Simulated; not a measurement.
# Li6Ag4Ge6, r2SCAN: a self-consistent calculation at fixed positions

Program: an electronic-structure code (development build), plane waves with its own PAW datasets. The cell is a known structure type with other elements put in, at an estimated volume, with no exact symmetry. It was generated, and needn't be a real material.

## Input

Lengths are in Å, energies in eV and positions fractional. Keys for the starting density, mixing and convergence are left out.

```yaml
crystal:
  lattice:
    - [6.16544004, 0.17304165, 0.00440199]
    - [0.17304165, 6.19681388, 0.05279571]
    - [0.00443315, 0.05317268, 6.12716718]
  atoms:
    - { symbol: Li, position: [0.752024, 0.246156, 0.265916] }
    - { symbol: Li, position: [0.25368, 0.752073, 0.70714] }
    - { symbol: Ag, position: [0.016174, 0.998455, 0.012272] }
    - { symbol: Ag, position: [0.492239, 0.989183, 0.523605] }
    - { symbol: Ag, position: [0.481266, 0.507058, 0.00973] }
    - { symbol: Ag, position: [0.97004, 0.494592, 0.486574] }
    - { symbol: Ge, position: [0.248068, 0.248079, 0.26417] }
    - { symbol: Ge, position: [0.234723, 0.222252, 0.757194] }
    - { symbol: Ge, position: [0.748143, 0.764345, 0.753126] }
    - { symbol: Ge, position: [0.742856, 0.754358, 0.239539] }
    - { symbol: Li, position: [0.99414, 0.999752, 0.53119] }
    - { symbol: Li, position: [0.466478, 0.004426, 0.010308] }
    - { symbol: Li, position: [0.506709, 0.456538, 0.489967] }
    - { symbol: Li, position: [0.98561, 0.505196, 0.010554] }
    - { symbol: Ge, position: [0.260956, 0.749961, 0.295185] }
    - { symbol: Ge, position: [0.794898, 0.224802, 0.743956] }
kpoints:
  mp_grid: { grid: [3, 3, 3], shift: [0.0, 0.5, 0.5] }
magnetization:
  spin_polarized: false
scf:
  occupations: { method: fermi_dirac }
  lower_state_search: "off"
hamiltonian:
  pseudopotentials: { kind: paw }
  xc: r2scan
basis:
  ecutwfc: 500
```

## Result

- Free energy: -57463.8261 eV per cell, -3591.4891 eV per atom (its zero depends on the PAW datasets)
- Energy extrapolated to zero smearing: -57463.7475 eV per cell
- Valence electrons: 178
- k-points at the start of the run: 14
- Spin: not polarised

Electrons near each atom are the smooth valence density's integral over a sphere (radii in Å: Li 1.40, Ag 1.40, Ge 1.40). The spheres may overlap, only waves up to 11 Å⁻¹ are summed, and the values aren't ionic charges.

| Atom | Electrons |
|---|---|
| Li 1 | 2.87 |
| Li 2 | 2.98 |
| Ag 3 | 18.38 |
| Ag 4 | 18.43 |
| Ag 5 | 18.17 |
| Ag 6 | 18.37 |
| Ge 7 | 13.06 |
| Ge 8 | 13.09 |
| Ge 9 | 13.02 |
| Ge 10 | 13.00 |
| Li 11 | 3.21 |
| Li 12 | 3.00 |
| Li 13 | 2.90 |
| Li 14 | 2.89 |
| Ge 15 | 13.07 |
| Ge 16 | 13.10 |

Long-wave Fourier components of the smooth valence density, as its integral over the cell times exp(-iG·r), in electrons:

| h k l | d, Å | Re | Im |
|---|---|---|---|
| 0 1 0 | 6.189 | 5.96 | 1.12 |
| 1 0 0 | 6.158 | 3.05 | -1.92 |
| 0 0 1 | 6.127 | -4.19 | -0.78 |
| 1 1 0 | 4.493 | -17.9 | -10.5 |
| 0 1 1 | 4.392 | 17.8 | 7.57 |
| 1 0 1 | 4.345 | -17.3 | 0.68 |
| 1 0 -1 | 4.342 | 17.9 | -3.28 |
| 0 1 -1 | 4.317 | -17.5 | -9.01 |
| 1 -1 0 | 4.248 | 19.2 | 4.11 |
| 1 1 1 | 3.646 | 45.7 | 1.98 |
| 1 1 -1 | 3.601 | 41.0 | 5.26 |
| 1 -1 -1 | 3.510 | 55.3 | 3.68 |
| 1 -1 1 | 3.473 | 48.0 | 0.35 |
| 0 2 0 | 3.094 | -2.99 | -1.90 |

This state isn't known to be the ground state.
